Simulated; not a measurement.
# Cu4O12C4H8, a composed functional: a self-consistent calculation at fixed positions

Program: an electronic-structure code (development build), plane waves with its own PAW datasets. The cell is a slab in vacuum. It was generated, and needn't be a real material.

## Input

Lengths are in Å, energies in eV and positions fractional. Keys for the starting density, mixing and convergence are left out.

```yaml
crystal:
  lattice:
    - [3.230919, 0.0, 0.0]
    - [-1.681497, -7.086058, 0.0]
    - [0.0, 0.0, 28.09764234]
  atoms:
    - { symbol: Cu, position: [0.471546, 0.50653, 0.4242293] }
    - { symbol: Cu, position: [0.433245, 0.516572, 0.63945063] }
    - { symbol: Cu, position: [0.516324, 0.510073, 0.31351512] }
    - { symbol: Cu, position: [0.46182, 0.514142, 0.52945964] }
    - { symbol: O, position: [0.047365, 0.452122, 0.47343543] }
    - { symbol: O, position: [0.997595, 0.467917, 0.69492336] }
    - { symbol: O, position: [0.882809, 0.551881, 0.36524506] }
    - { symbol: O, position: [0.822897, 0.572442, 0.58803627] }
    - { symbol: O, position: [0.430366, 0.227528, 0.40706076] }
    - { symbol: O, position: [0.317114, 0.232681, 0.62553295] }
    - { symbol: O, position: [0.586488, 0.778894, 0.30251649] }
    - { symbol: O, position: [0.543038, 0.788252, 0.51900629] }
    - { symbol: O, position: [0.568162, 0.773335, 0.43587533] }
    - { symbol: O, position: [0.468828, 0.785445, 0.6569711] }
    - { symbol: O, position: [0.40338, 0.229331, 0.32689989] }
    - { symbol: O, position: [0.379046, 0.239644, 0.54088909] }
    - { symbol: C, position: [0.407276, 0.161856, 0.36840465] }
    - { symbol: C, position: [0.345015, 0.163581, 0.58774158] }
    - { symbol: C, position: [0.530937, 0.852792, 0.47808394] }
    - { symbol: C, position: [0.483763, 0.872982, 0.69748352] }
    - { symbol: H, position: [0.393293, 0.000265, 0.37064151] }
    - { symbol: H, position: [0.342628, 0.028768, 0.58517291] }
    - { symbol: H, position: [0.541169, 0.019112, 0.4759662] }
    - { symbol: H, position: [0.487924, 0.014836, 0.69382272] }
    - { symbol: H, position: [0.001141, 0.330412, 0.47792538] }
    - { symbol: H, position: [0.948542, 0.346725, 0.69357057] }
    - { symbol: H, position: [0.918288, 0.684362, 0.36673088] }
    - { symbol: H, position: [0.904683, 0.704088, 0.5866216] }
kpoints:
  mp_grid: { grid: [6, 3, 1], shift: [0.0, 0.5, 0.0] }
magnetization:
  spin_polarized: false
scf:
  occupations: { method: cold, width: 0.2974 }
  lower_state_search: "off"
hamiltonian:
  pseudopotentials: { kind: paw }
  xc:
    exchange: { pbe: { weight: 1.0, kappa: 1.22, mu: 0.1272 } }
    correlation: pbesol
efield:
  axis: 3
  dipole_correction: true
  amplitude: 0.116
basis:
  ecutwfc: 420
```

## Result

- Free energy: -34202.4080 eV per cell, -1221.5146 eV per atom (its zero depends on the PAW datasets)
- Energy extrapolated to zero smearing: -34202.3666 eV per cell
- Valence electrons: 172
- k-points at the start of the run: 10
- Spin: not polarised

Electrons near each atom are the smooth valence density's integral over a sphere (radii in Å: Cu 1.40, O 0.95, C 1.06, H 0.66). The spheres may overlap, only waves up to 11 Å⁻¹ are summed, and the values aren't ionic charges.

| Atom | Electrons |
|---|---|
| Cu 1 | 18.84 |
| Cu 2 | 18.78 |
| Cu 3 | 18.73 |
| Cu 4 | 18.78 |
| O 5 | 5.90 |
| O 6 | 5.81 |
| O 7 | 5.81 |
| O 8 | 5.85 |
| O 9 | 6.05 |
| O 10 | 6.04 |
| O 11 | 5.27 |
| O 12 | 5.95 |
| O 13 | 5.83 |
| O 14 | 5.77 |
| O 15 | 5.90 |
| O 16 | 5.72 |
| C 17 | 5.83 |
| C 18 | 5.48 |
| C 19 | 5.23 |
| C 20 | 4.34 |
| H 21 | 0.77 |
| H 22 | 1.02 |
| H 23 | 0.73 |
| H 24 | 0.91 |
| H 25 | 1.34 |
| H 26 | 1.39 |
| H 27 | 1.11 |
| H 28 | 1.15 |

Long-wave Fourier components of the smooth valence density, as its integral over the cell times exp(-iG·r), in electrons:

| h k l | d, Å | Re | Im |
|---|---|---|---|
| 0 0 1 | 28.098 | -123 | -6.47 |
| 0 0 2 | 14.049 | 24.9 | 3.40 |
| 0 0 3 | 9.366 | 34.4 | 4.83 |
| 0 1 0 | 7.086 | -75.6 | 5.73 |
| 0 0 4 | 7.024 | -22.0 | -5.17 |
| 0 1 1 | 6.871 | 53.0 | 2.63 |
| 0 1 -1 | 6.871 | 56.2 | -8.22 |
| 0 1 2 | 6.327 | -9.61 | -3.52 |
| 0 1 -2 | 6.327 | -13.7 | 1.78 |
| 0 1 3 | 5.651 | -14.6 | -6.53 |
| 0 1 -3 | 5.651 | -16.0 | 2.03 |
| 0 0 5 | 5.620 | -15.9 | -5.52 |
| 0 1 4 | 4.989 | 4.25 | 14.2 |
| 0 1 -4 | 4.989 | 17.0 | 6.01 |

This state isn't known to be the ground state.
